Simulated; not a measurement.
# Se4In2Zn, PBE: a self-consistent calculation at fixed positions

Program: an electronic-structure code (development build), plane waves with its own PAW datasets. The cell is strained, with displaced atoms. It was generated, and needn't be a real material.

## Input

Lengths are in Å, energies in eV and positions fractional. Keys for the starting density, mixing and convergence are left out.

```yaml
crystal:
  lattice:
    - [-0.010388, 5.606872, -0.001624]
    - [5.593208, -0.010388, 0.005753]
    - [2.785658, 2.799865, -5.612165]
  atoms:
    - { symbol: Se, position: [0.323965, 0.373403, 0.761609] }
    - { symbol: Se, position: [0.617793, 0.091271, 0.243482] }
    - { symbol: Se, position: [0.906203, 0.859946, 0.732851] }
    - { symbol: Se, position: [0.122573, 0.649932, 0.232197] }
    - { symbol: In, position: [0.741693, 0.23566, 0.511307] }
    - { symbol: Zn, position: [0.017468, 0.990919, 0.987429] }
    - { symbol: In, position: [0.490567, 0.497546, 0.010013] }
kpoints:
  mp_grid: { grid: [4, 4, 3], shift: [0.5, 0.0, 0.0] }
magnetization:
  spin_polarized: false
scf:
  occupations: { method: fermi_dirac }
  lower_state_search: "off"
hamiltonian:
  pseudopotentials: { kind: paw }
  xc: pbe
basis:
  ecutwfc: 420
```

## Result

- Free energy: -36394.1807 eV per cell, -5199.1687 eV per atom (its zero depends on the PAW datasets)
- Energy extrapolated to zero smearing: -36394.1807 eV per cell
- Valence electrons: 102
- k-points at the start of the run: 24
- Spin: not polarised

Electrons near each atom are the smooth valence density's integral over a sphere (radii in Å: Se 1.40, In 1.40, Zn 1.40). The spheres may overlap, only waves up to 11 Å⁻¹ are summed, and the values aren't ionic charges.

| Atom | Electrons |
|---|---|
| Se 1 | 15.17 |
| Se 2 | 15.12 |
| Se 3 | 15.15 |
| Se 4 | 15.27 |
| In 5 | 11.57 |
| Zn 6 | 11.70 |
| In 7 | 11.69 |

Long-wave Fourier components of the smooth valence density, as the integral over the cell of the density times exp(-iG·r), in electrons:

| h k l | d, Å | Re | Im |
|---|---|---|---|
| 0 0 1 | 5.614 | 12.2 | 0.88 |
| 1 0 1 | 5.017 | 3.23 | -7.37 |
| 1 0 0 | 5.015 | 4.40 | 3.54 |
| 0 1 0 | 5.011 | 3.52 | -5.35 |
| 0 1 1 | 5.002 | 0.51 | 6.77 |
| 1 -1 0 | 3.967 | 8.51 | -0.66 |
| 1 1 1 | 3.953 | 9.28 | -0.29 |
| 1 -1 1 | 3.243 | 22.4 | 43.1 |
| 1 -1 -1 | 3.237 | 22.7 | -44.9 |
| 1 1 0 | 3.233 | 20.8 | 45.9 |
| 1 1 2 | 3.230 | 32.8 | -44.2 |
| 1 0 2 | 3.114 | -0.49 | 8.60 |
| 0 1 -1 | 3.114 | -4.41 | 9.54 |
| 1 0 -1 | 3.112 | -2.64 | -16.6 |

This state isn't known to be the ground state.
